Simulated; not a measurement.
# Zn2W2O8, r2SCAN: a self-consistent calculation at fixed positions

Program: an electronic-structure code (development build), plane waves with its own PAW datasets. The cell is a known structure type with other elements put in, then strained and with its atoms displaced. It was generated, and needn't be a real material.

## Input

Lengths are in Å, energies in eV and positions fractional. Keys for the starting density, mixing and convergence are left out.

```yaml
crystal:
  lattice:
    - [4.812803, 0.016671, -0.004696]
    - [0.019893, 5.722856, -0.000244]
    - [-0.103973, -0.000554, 4.94262]
  atoms:
    - { symbol: Zn, position: [0.504999, 0.686476, 0.250181] }
    - { symbol: Zn, position: [0.500542, 0.303967, 0.758168] }
    - { symbol: W, position: [0.998261, 0.176935, 0.259678] }
    - { symbol: W, position: [0.994248, 0.820495, 0.759238] }
    - { symbol: O, position: [0.20327, 0.099255, 0.942826] }
    - { symbol: O, position: [0.78302, 0.110544, 0.571341] }
    - { symbol: O, position: [0.778586, 0.89634, 0.049604] }
    - { symbol: O, position: [0.211213, 0.888097, 0.433499] }
    - { symbol: O, position: [0.244292, 0.377892, 0.385029] }
    - { symbol: O, position: [0.746611, 0.371743, 0.100359] }
    - { symbol: O, position: [0.747015, 0.624682, 0.619743] }
    - { symbol: O, position: [0.258296, 0.615269, 0.910993] }
kpoints:
  mp_grid: { grid: [4, 3, 4], shift: [0.5, 0.0, 0.0] }
magnetization:
  spin_polarized: false
scf:
  occupations: { method: fermi_dirac }
  lower_state_search: "off"
hamiltonian:
  pseudopotentials: { kind: paw }
  xc: r2scan
basis:
  ecutwfc: 500
```

## Result

- Free energy: -31999.0374 eV per cell, -2666.5864 eV per atom (its zero depends on the PAW datasets)
- Energy extrapolated to zero smearing: -31999.0374 eV per cell
- Valence electrons: 100
- k-points at the start of the run: 24
- Spin: not polarised

Electrons near each atom are the smooth valence density's integral over a sphere (radii in Å: Zn 1.40, W 1.40, O 0.95). The spheres may overlap, only waves up to 11 Å⁻¹ are summed, and the values aren't ionic charges.

| Atom | Electrons |
|---|---|
| Zn 1 | 11.28 |
| Zn 2 | 11.28 |
| W 3 | 13.60 |
| W 4 | 13.52 |
| O 5 | 5.83 |
| O 6 | 5.82 |
| O 7 | 5.85 |
| O 8 | 5.79 |
| O 9 | 5.80 |
| O 10 | 5.79 |
| O 11 | 5.80 |
| O 12 | 5.74 |

Long-wave Fourier components of the smooth valence density, as its integral over the cell times exp(-iG·r), in electrons:

| h k l | d, Å | Re | Im |
|---|---|---|---|
| 0 1 0 | 5.723 | 3.61 | -0.24 |
| 0 0 1 | 4.942 | 1.88 | 0.19 |
| 1 0 0 | 4.812 | 5.03 | 0.99 |
| 0 1 -1 | 3.741 | 2.10 | -0.27 |
| 0 1 1 | 3.740 | -2.60 | 1.20 |
| 1 1 0 | 3.696 | 17.8 | 0.23 |
| 1 -1 0 | 3.670 | 17.7 | 0.68 |
| 1 0 -1 | 3.486 | 1.26 | 0.20 |
| 1 0 1 | 3.410 | -2.57 | 0.06 |
| 1 1 -1 | 2.984 | 27.4 | 1.89 |
| 1 -1 -1 | 2.971 | -26.2 | -0.75 |
| 1 1 1 | 2.936 | -26.5 | 0.45 |
| 1 -1 1 | 2.923 | 27.5 | -0.32 |
| 0 2 0 | 2.861 | -16.0 | -0.77 |

This state isn't known to be the ground state.
